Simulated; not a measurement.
# SiF4, r2SCAN: a self-consistent calculation at fixed positions

Program: an electronic-structure code (development build), plane waves with its own PAW datasets. The cell is strained, with displaced atoms. It was generated, and needn't be a real material.

## Input

Lengths are in Å, energies in eV and positions fractional. Keys for the starting density, mixing and convergence are left out.

```yaml
crystal:
  lattice:
    - [-2.708928, 2.721363, 2.770269]
    - [2.763007, -2.671178, 2.774164]
    - [2.661693, 2.623943, -2.720084]
  atoms:
    - { symbol: Si, position: [0.990929, 0.976446, 0.025536] }
    - { symbol: F, position: [0.348944, 0.349037, 0.350283] }
    - { symbol: F, position: [0.632481, 0.023521, 0.00258] }
    - { symbol: F, position: [0.949194, 0.958508, 0.547057] }
    - { symbol: F, position: [0.022247, 0.655727, 0.049457] }
kpoints:
  mp_grid: { grid: [5, 5, 5], shift: [0.5, 0.0, 0.0] }
magnetization:
  spin_polarized: false
scf:
  occupations: { method: methfessel_paxton, width: 0.176 }
  lower_state_search: "off"
hamiltonian:
  pseudopotentials: { kind: paw }
  xc: r2scan
basis:
  ecutwfc: 500
```

## Result

- Free energy: -3880.1536 eV per cell, -776.0307 eV per atom (its zero depends on the PAW datasets)
- Energy extrapolated to zero smearing: -3880.1536 eV per cell
- Valence electrons: 32
- k-points at the start of the run: 63
- Spin: not polarised

Electrons near each atom are the smooth valence density's integral over a sphere (radii in Å: Si 1.40, F 0.96). The spheres may overlap, only waves up to 11 Å⁻¹ are summed, and the values aren't ionic charges.

| Atom | Electrons |
|---|---|
| Si 1 | 5.19 |
| F 2 | 6.74 |
| F 3 | 6.70 |
| F 4 | 6.62 |
| F 5 | 6.77 |

Long-wave Fourier components of the smooth valence density, as its integral over the cell times exp(-iG·r), in electrons:

| h k l | d, Å | Re | Im |
|---|---|---|---|
| 0 1 0 | 3.916 | 6.36 | 0.95 |
| 1 0 0 | 3.884 | 5.51 | 0.70 |
| 1 -1 0 | 3.841 | 4.68 | -0.41 |
| 1 0 -1 | 3.838 | 4.13 | 2.26 |
| 0 1 -1 | 3.812 | 3.32 | 0.17 |
| 0 0 1 | 3.773 | 3.60 | -5.26 |
| 1 1 -1 | 2.771 | -12.3 | -0.01 |
| 1 -1 -1 | 2.712 | -13.4 | 0.96 |
| 1 -1 1 | 2.672 | -15.7 | -2.37 |
| 1 1 0 | 2.263 | -1.98 | 14.6 |
| 0 2 -1 | 2.248 | -1.51 | -12.6 |
| 2 0 -1 | 2.247 | -0.87 | -11.6 |
| 1 -2 0 | 2.238 | -3.01 | 9.41 |
| 0 1 1 | 2.224 | -2.50 | 7.96 |

This state isn't known to be the ground state.
